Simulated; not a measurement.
# ClI2NLi6, PBE: a self-consistent calculation at fixed positions

Program: an electronic-structure code (development build), plane waves with its own PAW datasets. The cell is a known structure type with other elements put in, then strained and with its atoms displaced. It was generated, and needn't be a real material.

## Input

Lengths are in Å, energies in eV and positions fractional. Keys for the starting density, mixing and convergence are left out.

```yaml
crystal:
  lattice:
    - [0.004085, 4.670728, 4.670452]
    - [4.674825, 0.000523, 4.674014]
    - [4.673358, 4.672823, 0.001989]
  atoms:
    - { symbol: Cl, position: [0.001288, 0.996265, 0.002655] }
    - { symbol: I, position: [0.746242, 0.754015, 0.750123] }
    - { symbol: I, position: [0.244918, 0.252843, 0.255709] }
    - { symbol: "N", position: [0.501416, 0.499392, 0.500731] }
    - { symbol: Li, position: [0.685446, 0.314507, 0.682513] }
    - { symbol: Li, position: [0.684342, 0.316715, 0.318337] }
    - { symbol: Li, position: [0.31768, 0.683624, 0.315086] }
    - { symbol: Li, position: [0.314883, 0.690238, 0.680764] }
    - { symbol: Li, position: [0.685893, 0.685678, 0.311237] }
    - { symbol: Li, position: [0.316477, 0.321887, 0.677811] }
kpoints:
  mp_grid: { grid: [4, 4, 4], shift: [0.5, 0.0, 0.0] }
magnetization:
  spin_polarized: false
scf:
  occupations: { method: fermi_dirac, width: 0.0965 }
  lower_state_search: "off"
hamiltonian:
  pseudopotentials: { kind: paw }
  xc: pbe
basis:
  ecutwfc: 420
```

## Result

- Free energy: -17725.9585 eV per cell, -1772.5959 eV per atom (its zero depends on the PAW datasets)
- Energy extrapolated to zero smearing: -17725.9585 eV per cell
- Valence electrons: 64
- k-points at the start of the run: 32
- Spin: not polarised

Electrons near each atom are the smooth valence density's integral over a sphere (radii in Å: Cl 1.28, I 1.40, N 1.02, Li 1.40). The spheres may overlap, only waves up to 11 Å⁻¹ are summed, and the values aren't ionic charges.

| Atom | Electrons |
|---|---|
| Cl 1 | 6.18 |
| I 2 | 15.09 |
| I 3 | 15.09 |
| N 4 | 5.13 |
| Li 5 | 3.43 |
| Li 6 | 3.45 |
| Li 7 | 3.39 |
| Li 8 | 3.35 |
| Li 9 | 3.36 |
| Li 10 | 3.48 |

Long-wave Fourier components of the smooth valence density, as its integral over the cell times exp(-iG·r), in electrons:

| h k l | d, Å | Re | Im |
|---|---|---|---|
| 1 1 1 | 5.397 | -4.69 | 0.06 |
| 0 1 0 | 5.396 | -4.77 | 0.19 |
| 0 0 1 | 5.394 | -5.51 | -0.15 |
| 1 0 0 | 5.391 | -4.75 | 0.03 |
| 0 1 1 | 4.672 | -10.8 | 1.28 |
| 1 0 1 | 4.671 | -10.8 | -0.30 |
| 1 1 0 | 4.671 | -10.8 | -0.12 |
| 1 2 1 | 3.305 | 28.8 | -0.48 |
| 1 1 2 | 3.304 | 28.9 | -0.65 |
| 0 1 -1 | 3.304 | 28.8 | 0.19 |
| 2 1 1 | 3.303 | 28.8 | 0.21 |
| 1 -1 0 | 3.303 | 28.7 | 0.94 |
| 1 0 -1 | 3.301 | 28.8 | 1.07 |
| 1 2 2 | 2.818 | -0.37 | -0.10 |

This state isn't known to be the ground state.
